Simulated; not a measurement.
# BaPtGe3, PBE: a self-consistent calculation at fixed positions

Program: an electronic-structure code (development build), plane waves with its own PAW datasets. The cell is strained, with displaced atoms. It was generated, and needn't be a real material.

## Input

Lengths are in Å, energies in eV and positions fractional. Keys for the starting density, mixing and convergence are left out.

```yaml
crystal:
  lattice:
    - [0.008407, 4.480691, -0.009066]
    - [4.312822, 0.008407, 0.042294]
    - [2.113191, 2.254714, -4.988436]
  atoms:
    - { symbol: Ba, position: [0.030329, 0.010938, 0.950725] }
    - { symbol: Pt, position: [0.610666, 0.632485, 0.688031] }
    - { symbol: Ge, position: [0.417774, 0.344326, 0.229964] }
    - { symbol: Ge, position: [0.789558, 0.258928, 0.535347] }
    - { symbol: Ge, position: [0.263616, 0.751028, 0.556361] }
kpoints:
  mp_grid: { grid: [5, 5, 4], shift: [0.5, 0.5, 0.0] }
magnetization:
  spin_polarized: false
scf:
  occupations: { method: fermi_dirac }
  lower_state_search: "off"
hamiltonian:
  pseudopotentials: { kind: paw }
  xc: pbe
basis:
  ecutwfc: 420
```

## Result

- Free energy: -31355.8400 eV per cell, -6271.1680 eV per atom (its zero depends on the PAW datasets)
- Energy extrapolated to zero smearing: -31355.8137 eV per cell
- Valence electrons: 70
- k-points at the start of the run: 51
- Spin: not polarised

Electrons near each atom are the smooth valence density's integral over a sphere (radii in Å: Ba 1.40, Pt 1.40, Ge 1.40). The spheres may overlap, only waves up to 11 Å⁻¹ are summed, and the values aren't ionic charges.

| Atom | Electrons |
|---|---|
| Ba 1 | 7.58 |
| Pt 2 | 17.88 |
| Ge 3 | 12.96 |
| Ge 4 | 13.61 |
| Ge 5 | 14.06 |

Long-wave Fourier components of the smooth valence density, as its integral over the cell times exp(-iG·r), in electrons:

| h k l | d, Å | Re | Im |
|---|---|---|---|
| 0 0 1 | 5.004 | -20.8 | 10.6 |
| 1 0 1 | 4.096 | -5.73 | -3.20 |
| 1 0 0 | 4.083 | -13.1 | 1.82 |
| 0 1 0 | 3.988 | -10.5 | 0.34 |
| 0 1 1 | 3.933 | -11.4 | -5.55 |
| 1 1 1 | 3.113 | 6.21 | 14.7 |
| 1 -1 0 | 3.101 | 4.01 | -0.61 |
| 1 0 2 | 2.681 | 17.9 | 8.89 |
| 1 0 -1 | 2.671 | 11.6 | -5.40 |
| 0 1 -1 | 2.664 | 19.8 | -3.21 |
| 1 1 0 | 2.657 | 21.2 | -4.84 |
| 1 -1 1 | 2.656 | 11.1 | -7.09 |
| 1 1 2 | 2.630 | 9.63 | -14.0 |
| 1 -1 -1 | 2.616 | 22.3 | -0.10 |

This state isn't known to be the ground state.
